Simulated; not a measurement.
# Tl2CdInSe4, PBE: a self-consistent calculation at fixed positions

Program: an electronic-structure code (development build), plane waves with its own PAW datasets. The cell is a known structure type with other elements put in, at an estimated volume. It was generated, and needn't be a real material.

## Input

Lengths are in Å, energies in eV and positions fractional. Keys for the starting density, mixing and convergence are left out.

```yaml
crystal:
  lattice:
    - [-4.070821, 4.070821, 3.487184]
    - [4.070821, -4.070821, 3.487184]
    - [4.070821, 4.070821, -3.487184]
  atoms:
    - { symbol: Tl, position: [0.5, 0.0, 0.5] }
    - { symbol: Tl, position: [0.0, 0.5, 0.5] }
    - { symbol: Cd, position: [0.5, 0.5, 0.0] }
    - { symbol: In, position: [0.0, 0.0, 0.0] }
    - { symbol: Se, position: [0.42166, 0.42166, 0.36418] }
    - { symbol: Se, position: [0.57834, 0.94252, 0.0] }
    - { symbol: Se, position: [0.05748, 0.05748, 0.63582] }
    - { symbol: Se, position: [0.94252, 0.57834, 0.0] }
kpoints:
  mp_grid: { grid: [4, 4, 3], shift: [0.5, 0.5, 0.0] }
magnetization:
  spin_polarized: false
scf:
  occupations: { method: gaussian, width: 0.0205 }
  lower_state_search: "off"
hamiltonian:
  pseudopotentials: { kind: paw }
  xc: pbe
basis:
  ecutwfc: 420
```

## Result

- Free energy: -58620.0561 eV per cell, -7327.5070 eV per atom (its zero depends on the PAW datasets)
- Energy extrapolated to zero smearing: -58620.0552 eV per cell
- Valence electrons: 123
- k-points at the start of the run: 16
- Spin: not polarised

Electrons near each atom are the smooth valence density's integral over a sphere (radii in Å: Tl 1.40, Cd 1.40, In 1.40, Se 1.40). The spheres may overlap, only waves up to 11 Å⁻¹ are summed, and the values aren't ionic charges.

| Atom | Electrons |
|---|---|
| Tl 1 | 11.12 |
| Tl 2 | 11.12 |
| Cd 3 | 18.63 |
| In 4 | 11.41 |
| Se 5 | 14.88 |
| Se 6 | 14.88 |
| Se 7 | 14.88 |
| Se 8 | 14.88 |

Long-wave Fourier components of the smooth valence density, as its integral over the cell times exp(-iG·r), in electrons:

| h k l | d, Å | Re | Im |
|---|---|---|---|
| 0 0 1 | 5.757 | 17.0 | 0.00 |
| 1 -1 0 | 5.757 | 17.0 | 0.00 |
| 0 1 0 | 5.297 | -5.24 | 0.00 |
| 0 1 -1 | 5.297 | -5.24 | 0.00 |
| 1 0 0 | 5.297 | -5.24 | 0.00 |
| 1 0 -1 | 5.297 | -5.24 | 0.00 |
| 1 -1 -1 | 4.071 | 9.28 | 0.00 |
| 1 -1 1 | 4.071 | 9.28 | 0.00 |
| 1 1 -1 | 3.487 | -8.20 | 0.00 |
| 0 1 1 | 3.228 | -6.90 | 31.2 |
| 1 -2 0 | 3.228 | -6.90 | 31.2 |
| 2 -1 -1 | 3.228 | -6.90 | -31.2 |
| 0 1 -2 | 3.228 | -6.90 | 31.2 |
| 1 0 1 | 3.228 | -6.90 | 31.2 |

This state isn't known to be the ground state.
